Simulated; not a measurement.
# Cu2Ge8Zr4, r2SCAN: a self-consistent calculation at fixed positions

Program: an electronic-structure code (development build), plane waves with its own PAW datasets. The cell is a slab in vacuum. It was generated, and needn't be a real material.

## Input

Lengths are in Å, energies in eV and positions fractional. Keys for the starting density, mixing and convergence are left out.

```yaml
crystal:
  lattice:
    - [3.603617, 0.0, 0.0]
    - [0.013445, -15.939933, 0.0]
    - [0.0, 0.0, 14.599857]
  atoms:
    - { symbol: Cu, position: [0.742086, 0.509726, 0.081798] }
    - { symbol: Cu, position: [0.236417, 0.526157, 0.187124] }
    - { symbol: Ge, position: [0.761409, 0.051941, 0.006681] }
    - { symbol: Ge, position: [0.287584, 0.950128, 0.022701] }
    - { symbol: Ge, position: [0.73482, 0.609804, 0.192822] }
    - { symbol: Ge, position: [0.245204, 0.415925, 0.080545] }
    - { symbol: Ge, position: [0.765085, 0.238021, 0.112529] }
    - { symbol: Ge, position: [0.239847, 0.778982, 0.173546] }
    - { symbol: Ge, position: [0.747589, 0.780638, 0.037782] }
    - { symbol: Ge, position: [0.236425, 0.248818, 0.241873] }
    - { symbol: Zr, position: [0.74857, 0.378374, 0.228667] }
    - { symbol: Zr, position: [0.25363, 0.654007, 0.061004] }
    - { symbol: Zr, position: [0.738292, 0.91559, 0.148215] }
    - { symbol: Zr, position: [0.215049, 0.114631, 0.133071] }
kpoints:
  mp_grid: { grid: [5, 2, 1], shift: [0.0, 0.5, 0.0] }
magnetization:
  spin_polarized: false
scf:
  occupations: { method: fermi_dirac }
  lower_state_search: "off"
hamiltonian:
  pseudopotentials: { kind: paw }
  xc: r2scan
basis:
  ecutwfc: 500
```

## Result

- Free energy: -64459.0919 eV per cell, -4604.2208 eV per atom (its zero depends on the PAW datasets)
- Energy extrapolated to zero smearing: -64458.9133 eV per cell
- Valence electrons: 198
- k-points at the start of the run: 5
- Spin: not polarised

Electrons near each atom are the smooth valence density's integral over a sphere (radii in Å: Cu 1.40, Ge 1.40, Zr 1.40). The spheres may overlap, only waves up to 11 Å⁻¹ are summed, and the values aren't ionic charges.

| Atom | Electrons |
|---|---|
| Cu 1 | 18.99 |
| Cu 2 | 19.13 |
| Ge 3 | 13.09 |
| Ge 4 | 13.19 |
| Ge 5 | 13.30 |
| Ge 6 | 13.01 |
| Ge 7 | 13.07 |
| Ge 8 | 13.03 |
| Ge 9 | 13.05 |
| Ge 10 | 13.08 |
| Zr 11 | 9.92 |
| Zr 12 | 10.12 |
| Zr 13 | 10.04 |
| Zr 14 | 10.06 |

Long-wave Fourier components of the smooth valence density, as its integral over the cell times exp(-iG·r), in electrons:

| h k l | d, Å | Re | Im |
|---|---|---|---|
| 0 1 0 | 15.940 | -23.6 | 5.15 |
| 0 0 1 | 14.600 | 125 | -120 |
| 0 1 1 | 10.766 | -6.60 | 44.9 |
| 0 1 -1 | 10.766 | 1.27 | -18.9 |
| 0 2 0 | 7.970 | 17.9 | -3.02 |
| 0 0 2 | 7.300 | 5.80 | -114 |
| 0 2 1 | 6.995 | 19.8 | -3.56 |
| 0 2 -1 | 6.995 | 24.4 | -1.51 |
| 0 1 2 | 6.637 | 37.2 | 40.6 |
| 0 1 -2 | 6.637 | 21.1 | -10.0 |
| 0 2 2 | 5.383 | 16.4 | -10.1 |
| 0 2 -2 | 5.383 | 24.9 | 14.3 |
| 0 3 0 | 5.313 | -18.6 | 9.90 |
| 0 3 1 | 4.993 | 7.65 | 14.1 |

This state isn't known to be the ground state.
